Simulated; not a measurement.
# BiAgCs2Br6, a composed functional: a self-consistent calculation at fixed positions

Program: an electronic-structure code (development build), plane waves with its own PAW datasets. The cell is strained, with displaced atoms. It was generated, and needn't be a real material.

## Input

Lengths are in Å, energies in eV and positions fractional. Keys for the starting density, mixing and convergence are left out.

```yaml
crystal:
  lattice:
    - [-0.008037, 5.661811, 5.669737]
    - [5.651167, 0.007904, 5.653795]
    - [5.658195, 5.652898, 0.000876]
  atoms:
    - { symbol: Bi, position: [0.000858, 0.003833, 0.000799] }
    - { symbol: Ag, position: [0.503871, 0.497234, 0.501301] }
    - { symbol: Cs, position: [0.257219, 0.245702, 0.247032] }
    - { symbol: Cs, position: [0.744185, 0.756607, 0.754791] }
    - { symbol: Br, position: [0.252265, 0.742894, 0.251979] }
    - { symbol: Br, position: [0.25708, 0.747574, 0.738526] }
    - { symbol: Br, position: [0.740065, 0.253573, 0.750534] }
    - { symbol: Br, position: [0.745198, 0.254051, 0.251104] }
    - { symbol: Br, position: [0.251835, 0.247298, 0.750659] }
    - { symbol: Br, position: [0.750522, 0.748742, 0.250964] }
kpoints:
  mp_grid: { grid: [2, 2, 2], shift: [0, 0, 0] }
magnetization:
  spin_polarized: false
scf:
  occupations: { method: fermi_dirac }
hamiltonian:
  pseudopotentials: { kind: paw }
  xc:
    exchange: pbe
    correlation: pbe
    exx: { coeff: 0.254, omega: 0.309 }
basis:
  ecutwfc: 420
```

## Result

The hybrid ran on the mesh above. Its free energy and density were then corrected to a 3×3×3 mesh, by adding the change that a PBE run showed between the two meshes.

- Free energy: -48067.8310 eV per cell, -4806.7831 eV per atom (its zero depends on the PAW datasets)
- Valence electrons: 94
- k-points at the start of the run: 8
- Spin: not polarised

Electrons near each atom are the smooth valence density's integral over a sphere (radii in Å: Bi 1.40, Ag 1.40, Cs 1.40, Br 1.40). The spheres may overlap, only waves up to 11 Å⁻¹ are summed, and the values aren't ionic charges.

| Atom | Electrons |
|---|---|
| Bi 1 | 12.54 |
| Ag 2 | 17.92 |
| Cs 3 | 6.67 |
| Cs 4 | 6.67 |
| Br 5 | 6.09 |
| Br 6 | 6.09 |
| Br 7 | 6.10 |
| Br 8 | 6.10 |
| Br 9 | 6.10 |
| Br 10 | 6.10 |

Long-wave Fourier components of the smooth valence density, as its integral over the cell times exp(-iG·r), in electrons:

| h k l | d, Å | Re | Im |
|---|---|---|---|
| 1 0 0 | 6.546 | -6.12 | 0.35 |
| 1 1 1 | 6.533 | -5.22 | -0.13 |
| 0 0 1 | 6.532 | -4.81 | 0.08 |
| 0 1 0 | 6.521 | -4.73 | -0.57 |
| 1 1 0 | 5.661 | 27.1 | -0.12 |
| 0 1 1 | 5.659 | 27.1 | -0.22 |
| 1 0 1 | 5.653 | 27.1 | -0.58 |
| 1 0 -1 | 4.008 | 25.4 | 0.41 |
| 2 1 1 | 4.006 | 25.4 | -1.46 |
| 1 -1 0 | 4.000 | 25.4 | -0.68 |
| 1 1 2 | 3.999 | 25.4 | -1.63 |
| 1 2 1 | 3.997 | 25.3 | -0.69 |
| 0 1 -1 | 3.994 | 25.3 | -0.46 |
| 2 1 0 | 3.419 | -5.26 | 0.11 |

This state isn't known to be the ground state.
